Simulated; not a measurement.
# F6FeNb, r2SCAN +U: a self-consistent calculation at fixed positions

Program: an electronic-structure code (development build), plane waves with its own PAW datasets. The cell is strained, with displaced atoms. It was generated, and needn't be a real material.

## Input

Lengths are in Å, energies in eV and positions fractional. Keys for the starting density, mixing and convergence are left out.

```yaml
crystal:
  lattice:
    - [5.583304, 0.073969, 0.008223]
    - [-2.727593, 4.730054, 0.071261]
    - [-2.763183, 1.627348, 4.762718]
  atoms:
    - { symbol: F, position: [0.344856, 0.255229, 0.243615] }
    - { symbol: F, position: [0.756193, 0.845694, 0.269146] }
    - { symbol: F, position: [0.164316, 0.666532, 0.242341] }
    - { symbol: F, position: [0.672208, 0.729585, 0.743625] }
    - { symbol: F, position: [0.266059, 0.173493, 0.755676] }
    - { symbol: F, position: [0.839539, 0.343194, 0.725449] }
    - { symbol: Fe, position: [0.017424, 0.990458, 0.009345], spin: 4.0 }
    - { symbol: Nb, position: [0.510658, 0.505419, 0.487218], spin: -1.0 }
kpoints:
  mp_grid: { grid: [4, 4, 4], shift: [0.5, 0.0, 0.0] }
magnetization:
  spin_polarized: true
scf:
  occupations: { method: fermi_dirac, width: 0.131 }
hamiltonian:
  pseudopotentials: { kind: paw }
  xc: r2scan
  hubbard:
    projectors: all-electron-ortho-atomic
    sites:
      - { species: Fe, l: d, u_eff: 4.95 }
      - { species: Nb, l: d, u_eff: 3.84 }
basis:
  ecutwfc: 500
```

## Result

- Free energy: -13910.2843 eV per cell, -1738.7855 eV per atom (its zero depends on the PAW datasets)
- Energy extrapolated to zero smearing: -13910.2843 eV per cell
- Valence electrons: 71
- k-points at the start of the run: 32
- Spin: collinear
- Total spin moment of the cell: about 3.0 μB

Electrons near each atom are the smooth valence density's integral over a sphere (radii in Å: F 0.96, Fe 1.40, Nb 1.40). The spheres may overlap, only waves up to 11 Å⁻¹ are summed, and the values aren't ionic charges. The spin moments are the program's own, from other spheres that don't overlap.

| Atom | Electrons | Spin moment, μB |
|---|---|---|
| F 1 | 6.77 | 0.01 |
| F 2 | 6.79 | 0.00 |
| F 3 | 6.80 | 0.02 |
| F 4 | 6.77 | 0.01 |
| F 5 | 6.77 | 0.01 |
| F 6 | 6.77 | 0.00 |
| Fe 7 | 15.28 | 3.40 |
| Nb 8 | 11.43 | -0.47 |

Long-wave Fourier components of the smooth valence density, as its integral over the cell times exp(-iG·r), in electrons:

| h k l | d, Å | Re | Im |
|---|---|---|---|
| 0 0 1 | 4.740 | 3.00 | -1.49 |
| 1 0 0 | 4.636 | 3.85 | -0.56 |
| 1 -1 -1 | 4.534 | 3.14 | -1.86 |
| 0 1 0 | 4.475 | 3.01 | 0.83 |
| 0 1 1 | 4.017 | 29.8 | -1.35 |
| 1 0 -1 | 3.986 | 29.1 | -4.11 |
| 1 -1 0 | 3.931 | 29.6 | -3.88 |
| 1 0 1 | 2.897 | 9.13 | -4.11 |
| 1 -1 -2 | 2.868 | 9.55 | -3.21 |
| 0 1 -1 | 2.807 | 9.52 | 1.65 |
| 1 1 0 | 2.793 | 3.98 | -0.13 |
| 2 -1 -1 | 2.791 | 4.89 | -3.73 |
| 1 -2 -1 | 2.729 | 2.08 | 0.54 |
| 0 1 2 | 2.477 | 4.17 | 0.80 |

This state isn't known to be the ground state.
